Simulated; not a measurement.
# Mo4Zr2, PBE: a self-consistent calculation at fixed positions

Program: an electronic-structure code (development build), plane waves with its own PAW datasets. The cell is strained, with displaced atoms. It was generated, and needn't be a real material.

## Input

Lengths are in Å, energies in eV and positions fractional. Keys for the starting density, mixing and convergence are left out.

```yaml
crystal:
  lattice:
    - [0.078209, 3.811385, 3.784232]
    - [3.731704, 0.089568, 3.772873]
    - [3.700592, 3.768914, 0.12068]
  atoms:
    - { symbol: Mo, position: [0.595954, 0.655439, 0.635458] }
    - { symbol: Mo, position: [0.165562, 0.589021, 0.645853] }
    - { symbol: Mo, position: [0.632031, 0.620154, 0.130858] }
    - { symbol: Mo, position: [0.62545, 0.096755, 0.65954] }
    - { symbol: Zr, position: [0.999597, 0.948758, 0.014627] }
    - { symbol: Zr, position: [0.231953, 0.238967, 0.287204] }
kpoints:
  mp_grid: { grid: [4, 4, 4], shift: [0.0, 0.5, 0.0] }
magnetization:
  spin_polarized: false
scf:
  occupations: { method: fermi_dirac }
  lower_state_search: "off"
hamiltonian:
  pseudopotentials: { kind: paw }
  xc: pbe
basis:
  ecutwfc: 420
```

## Result

- Free energy: -28191.1134 eV per cell, -4698.5189 eV per atom (its zero depends on the PAW datasets)
- Energy extrapolated to zero smearing: -28191.0400 eV per cell
- Valence electrons: 80
- k-points at the start of the run: 32
- Spin: not polarised

Electrons near each atom are the smooth valence density's integral over a sphere (radii in Å: Mo 1.40, Zr 1.40). The spheres may overlap, only waves up to 11 Å⁻¹ are summed, and the values aren't ionic charges.

| Atom | Electrons |
|---|---|
| Mo 1 | 13.12 |
| Mo 2 | 13.14 |
| Mo 3 | 13.12 |
| Mo 4 | 13.14 |
| Zr 5 | 10.18 |
| Zr 6 | 10.15 |

Long-wave Fourier components of the smooth valence density, as its integral over the cell times exp(-iG·r), in electrons:

| h k l | d, Å | Re | Im |
|---|---|---|---|
| 1 1 1 | 4.398 | -7.41 | -3.02 |
| 1 0 0 | 4.276 | -8.31 | 3.65 |
| 0 1 0 | 4.261 | -5.10 | 9.56 |
| 0 0 1 | 4.212 | -5.23 | 8.20 |
| 1 0 1 | 3.743 | 3.42 | -0.22 |
| 1 1 0 | 3.715 | -1.85 | 0.86 |
| 0 1 1 | 3.676 | -1.16 | 3.19 |
| 2 1 1 | 2.684 | 10.7 | 2.63 |
| 1 2 1 | 2.652 | 9.59 | 3.88 |
| 1 1 2 | 2.639 | 9.34 | -2.82 |
| 1 -1 0 | 2.607 | 9.94 | 4.85 |
| 0 1 -1 | 2.592 | 9.16 | 1.94 |
| 1 0 -1 | 2.576 | 9.05 | 5.97 |
| 2 1 2 | 2.288 | 9.17 | -12.0 |

This state isn't known to be the ground state.
